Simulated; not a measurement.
# Hf2Br8, a composed functional: a self-consistent calculation at fixed positions

Program: an electronic-structure code (development build), plane waves with its own PAW datasets. The cell is a known structure type with other elements put in, at an estimated volume. It was generated, and needn't be a real material.

## Input

Lengths are in Å, energies in eV and positions fractional. Keys for the starting density, mixing and convergence are left out.

```yaml
crystal:
  lattice:
    - [6.600566, 0.0, 0.0]
    - [0.0, 7.695966, 0.0]
    - [-2.111138, 0.0, 6.113843]
  atoms:
    - { symbol: Hf, position: [0.5, 0.33737, 0.25] }
    - { symbol: Hf, position: [0.5, 0.66263, 0.75] }
    - { symbol: Br, position: [0.2742, 0.6063, 0.0029] }
    - { symbol: Br, position: [0.7258, 0.6063, 0.4971] }
    - { symbol: Br, position: [0.7258, 0.3937, 0.9971] }
    - { symbol: Br, position: [0.2742, 0.3937, 0.5029] }
    - { symbol: Br, position: [0.2443, 0.1375, 0.0233] }
    - { symbol: Br, position: [0.7557, 0.1375, 0.4767] }
    - { symbol: Br, position: [0.7557, 0.8625, 0.9767] }
    - { symbol: Br, position: [0.2443, 0.8625, 0.5233] }
kpoints:
  mp_grid: { grid: [2, 1, 2], shift: [0, 0, 0] }
magnetization:
  spin_polarized: false
scf:
  occupations: { method: fermi_dirac }
hamiltonian:
  pseudopotentials: { kind: paw }
  xc:
    exchange: pbe
    correlation: pbe
    exx: [{ coeff: 0.259, omega: 1.031 }, { coeff: 0.074 }]
basis:
  ecutwfc: 420
```

## Result

The hybrid ran on the mesh above. Its free energy and density were then corrected to a 3×3×3 mesh, by adding the change that a PBE run showed between the two meshes.

- Free energy: -53733.3418 eV per cell, -5373.3342 eV per atom (its zero depends on the PAW datasets)
- Valence electrons: 108
- k-points at the start of the run: 4
- Spin: not polarised

Electrons near each atom are the smooth valence density's integral over a sphere (radii in Å: Hf 1.40, Br 1.40). The spheres may overlap, only waves up to 11 Å⁻¹ are summed, and the values aren't ionic charges.

| Atom | Electrons |
|---|---|
| Hf 1 | 24.05 |
| Hf 2 | 24.05 |
| Br 3 | 6.19 |
| Br 4 | 6.19 |
| Br 5 | 6.19 |
| Br 6 | 6.19 |
| Br 7 | 6.18 |
| Br 8 | 6.18 |
| Br 9 | 6.18 |
| Br 10 | 6.18 |

Long-wave Fourier components of the smooth valence density, as the integral over the cell of the density times exp(-iG·r), in electrons:

| h k l | d, Å | Re | Im |
|---|---|---|---|
| 0 1 0 | 7.696 | -28.2 | 0.00 |
| 1 0 0 | 6.239 | -48.8 | 0.00 |
| 1 1 0 | 4.846 | 25.3 | 0.00 |
| 1 -1 0 | 4.846 | 25.3 | 0.00 |
| 0 1 1 | 4.787 | -38.6 | 0.00 |
| 0 1 -1 | 4.787 | 38.6 | 0.00 |
| 1 1 -1 | 4.376 | -38.1 | 0.00 |
| 1 -1 -1 | 4.376 | 38.1 | 0.00 |
| 0 2 0 | 3.848 | -17.0 | 0.00 |
| 1 1 1 | 3.401 | 29.5 | 0.00 |
| 1 -1 1 | 3.401 | -29.5 | 0.00 |
| 1 2 0 | 3.275 | 16.0 | 0.00 |
| 1 -2 0 | 3.275 | 16.0 | 0.00 |
| 0 2 1 | 3.257 | 30.2 | 0.00 |

This state isn't known to be the ground state.
